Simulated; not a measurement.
# CeCu5, PBE: a self-consistent calculation at fixed positions

Program: an electronic-structure code (development build), plane waves with its own PAW datasets. The cell matches entry 1524545 of the Crystallography Open Database, at 0.972 times its volume per atom.

## Input

Lengths are in Å, energies in eV and positions fractional. Keys for the starting density, mixing and convergence are left out.

```yaml
crystal:
  lattice:
    - [5.08255805, 0.0, 0.0]
    - [-2.54127902, 4.401628, 0.0]
    - [0.0, 0.0, 4.08506517]
  atoms:
    - { symbol: Ce, position: [0.0, 0.0, 0.0] }
    - { symbol: Cu, position: [0.3333, 0.6667, 0.0] }
    - { symbol: Cu, position: [0.6666, 0.3333, 0.0] }
    - { symbol: Cu, position: [0.5, 0.0, 0.5] }
    - { symbol: Cu, position: [0.5, 0.5, 0.5] }
    - { symbol: Cu, position: [0.0, 0.5, 0.5] }
kpoints:
  mp_grid: { grid: [4, 4, 5], shift: [0.0, 0.0, 0.0] }
magnetization:
  spin_polarized: true
scf:
  occupations: { method: fermi_dirac }
hamiltonian:
  pseudopotentials: { kind: paw }
  xc: pbe
basis:
  ecutwfc: 420
```

## Result

- Free energy: -39702.2377 eV per cell, -6617.0396 eV per atom (its zero depends on the PAW datasets)
- Energy extrapolated to zero smearing: -39702.0918 eV per cell
- Valence electrons: 107
- k-points at the start of the run: 21
- Spin: collinear
- Total spin moment of the cell: about 0.7 μB

Electrons near each atom are the smooth valence density's integral over a sphere (radii in Å: Ce 1.40, Cu 1.40). The spheres may overlap, only waves up to 11 Å⁻¹ are summed, and the values aren't ionic charges. The spin moments are the program's own, from other spheres that don't overlap.

| Atom | Electrons | Spin moment, μB |
|---|---|---|
| Ce 1 | 9.40 | 0.62 |
| Cu 2 | 18.75 | 0.00 |
| Cu 3 | 18.75 | 0.00 |
| Cu 4 | 18.78 | 0.01 |
| Cu 5 | 18.78 | 0.01 |
| Cu 6 | 18.78 | 0.01 |

Long-wave Fourier components of the smooth valence density, as its integral over the cell times exp(-iG·r), in electrons:

| h k l | d, Å | Re | Im |
|---|---|---|---|
| 0 1 0 | 4.402 | -25.9 | 0.00 |
| 1 0 0 | 4.402 | -25.9 | -0.01 |
| 1 -1 0 | 4.402 | -25.9 | -0.01 |
| 0 0 1 | 4.085 | -9.35 | 0.00 |
| 0 1 1 | 2.994 | 4.56 | 0.00 |
| 0 1 -1 | 2.994 | 4.56 | 0.00 |
| 1 0 1 | 2.994 | 4.55 | 0.00 |
| 1 0 -1 | 2.994 | 4.55 | 0.00 |
| 1 -1 1 | 2.994 | 4.55 | 0.00 |
| 1 -1 -1 | 2.994 | 4.55 | 0.00 |
| 1 -2 0 | 2.541 | 16.6 | 0.01 |
| 1 1 0 | 2.541 | 16.6 | 0.01 |
| 2 -1 0 | 2.541 | 16.6 | 0.02 |
| 0 2 0 | 2.201 | 26.5 | 0.00 |

This state isn't known to be the ground state. An open f shell has many self-consistent states, and a run often ends in a higher one.
